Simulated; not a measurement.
# Si4Sn4La2, r2SCAN0: a self-consistent calculation at fixed positions

Program: an electronic-structure code (development build), plane waves with its own PAW datasets. The cell is a known structure type with other elements put in, then strained and with its atoms displaced. It was generated, and needn't be a real material.

## Input

Lengths are in Å, energies in eV and positions fractional. Keys for the starting density, mixing and convergence are left out.

```yaml
crystal:
  lattice:
    - [0.001445, 4.440948, 0.014632]
    - [4.544726, 0.001477, -0.02816]
    - [2.343016, 2.18408, -11.381199]
  atoms:
    - { symbol: Si, position: [0.593788, 0.338062, 0.291356] }
    - { symbol: Si, position: [0.411868, 0.631511, 0.707802] }
    - { symbol: Sn, position: [0.960649, 0.688669, 0.573719] }
    - { symbol: Sn, position: [0.05289, 0.283394, 0.416843] }
    - { symbol: Sn, position: [0.470434, 0.214092, 0.578279] }
    - { symbol: Sn, position: [0.525824, 0.796566, 0.418255] }
    - { symbol: La, position: [0.142317, 0.916761, 0.163691] }
    - { symbol: La, position: [0.832599, 0.035803, 0.828563] }
    - { symbol: Si, position: [0.717407, 0.477336, 0.067933] }
    - { symbol: Si, position: [0.274093, 0.49921, 0.937115] }
kpoints:
  mp_grid: { grid: [3, 3, 1], shift: [0, 0, 0] }
magnetization:
  spin_polarized: false
scf:
  occupations: { method: fermi_dirac }
hamiltonian:
  pseudopotentials: { kind: paw }
  xc: r2scan0
basis:
  ecutwfc: 500
```

## Result

The hybrid ran on the mesh above. Its free energy and density were then corrected to a 4×4×2 mesh, by adding the change that an r2SCAN run showed between the two meshes.

- Free energy: -39237.2210 eV per cell, -3923.7221 eV per atom (its zero depends on the PAW datasets)
- Valence electrons: 94
- k-points at the start of the run: 5
- Spin: not polarised

Electrons near each atom are the smooth valence density's integral over a sphere (radii in Å: Si 1.40, Sn 1.40, La 1.40). The spheres may overlap, only waves up to 11 Å⁻¹ are summed, and the values aren't ionic charges.

| Atom | Electrons |
|---|---|
| Si 1 | 3.42 |
| Si 2 | 3.35 |
| Sn 3 | 12.50 |
| Sn 4 | 12.52 |
| Sn 5 | 12.49 |
| Sn 6 | 12.52 |
| La 7 | 8.07 |
| La 8 | 8.06 |
| Si 9 | 3.14 |
| Si 10 | 3.11 |

Long-wave Fourier components of the smooth valence density, as its integral over the cell times exp(-iG·r), in electrons:

| h k l | d, Å | Re | Im |
|---|---|---|---|
| 0 0 1 | 11.374 | -32.1 | -0.82 |
| 0 0 2 | 5.687 | 16.4 | 0.48 |
| 0 1 1 | 4.467 | 4.01 | 0.65 |
| 0 1 0 | 4.446 | 4.01 | 0.49 |
| 1 0 0 | 4.364 | 2.13 | -0.47 |
| 1 0 1 | 4.353 | -2.01 | 0.07 |
| 0 1 2 | 3.919 | -2.00 | 1.86 |
| 0 1 -1 | 3.877 | 2.25 | 1.65 |
| 1 0 -1 | 3.843 | 9.25 | 1.55 |
| 1 0 2 | 3.821 | -5.15 | -1.66 |
| 0 0 3 | 3.791 | -10.2 | -1.06 |
| 0 1 3 | 3.235 | -7.91 | -4.64 |
| 0 1 -2 | 3.196 | -7.95 | -2.17 |
| 1 0 -2 | 3.188 | 2.42 | -0.53 |

This state isn't known to be the ground state.
